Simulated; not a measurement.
# ClCSc2, PBE: a self-consistent calculation at fixed positions

Program: an electronic-structure code (development build), plane waves with its own PAW datasets. The cell is a known structure type with other elements put in, then strained and with its atoms displaced. It was generated, and needn't be a real material.

## Input

Lengths are in Å, energies in eV and positions fractional. Keys for the starting density, mixing and convergence are left out.

```yaml
crystal:
  lattice:
    - [1.771925, 3.050441, 0.030542]
    - [-1.780742, 3.055532, 0.052563]
    - [-0.038119, -1.945867, 6.346663]
  atoms:
    - { symbol: Cl, position: [0.989623, 0.000827, 0.995481] }
    - { symbol: C, position: [0.501015, 0.489717, 0.502597] }
    - { symbol: Sc, position: [0.23239, 0.224606, 0.695062] }
    - { symbol: Sc, position: [0.77529, 0.767772, 0.309295] }
kpoints:
  mp_grid: { grid: [6, 6, 3], shift: [0.0, 0.5, 0.5] }
magnetization:
  spin_polarized: false
scf:
  occupations: { method: fermi_dirac, width: 0.0635 }
  lower_state_search: "off"
hamiltonian:
  pseudopotentials: { kind: paw }
  xc: pbe
basis:
  ecutwfc: 420
```

## Result

- Free energy: -5606.4783 eV per cell, -1401.6196 eV per atom (its zero depends on the PAW datasets)
- Energy extrapolated to zero smearing: -5606.4679 eV per cell
- Valence electrons: 33
- k-points at the start of the run: 54
- Spin: not polarised

Electrons near each atom are the smooth valence density's integral over a sphere (radii in Å: Cl 1.28, C 1.06, Sc 1.40). The spheres may overlap, only waves up to 11 Å⁻¹ are summed, and the values aren't ionic charges.

| Atom | Electrons |
|---|---|
| Cl 1 | 6.29 |
| C 2 | 3.64 |
| Sc 3 | 9.61 |
| Sc 4 | 9.59 |

Long-wave Fourier components of the smooth valence density, as its integral over the cell times exp(-iG·r), in electrons:

| h k l | d, Å | Re | Im |
|---|---|---|---|
| 0 0 1 | 6.372 | -4.54 | 0.33 |
| 0 0 2 | 3.186 | -3.52 | 0.41 |
| 0 1 0 | 3.047 | 2.82 | -0.15 |
| 1 0 0 | 3.030 | 2.77 | 0.20 |
| 1 1 -1 | 3.001 | 2.17 | -0.05 |
| 1 1 0 | 2.931 | -6.18 | 0.35 |
| 1 0 -1 | 2.918 | -6.31 | 0.28 |
| 0 1 -1 | 2.905 | -6.31 | -0.38 |
| 0 1 1 | 2.615 | 14.7 | 0.27 |
| 1 0 1 | 2.585 | 14.4 | -0.16 |
| 1 1 -2 | 2.541 | 14.3 | 0.46 |
| 1 1 1 | 2.418 | 6.78 | 0.05 |
| 1 0 -2 | 2.389 | 6.28 | -0.01 |
| 0 1 -2 | 2.367 | 6.19 | -0.02 |

This state isn't known to be the ground state.
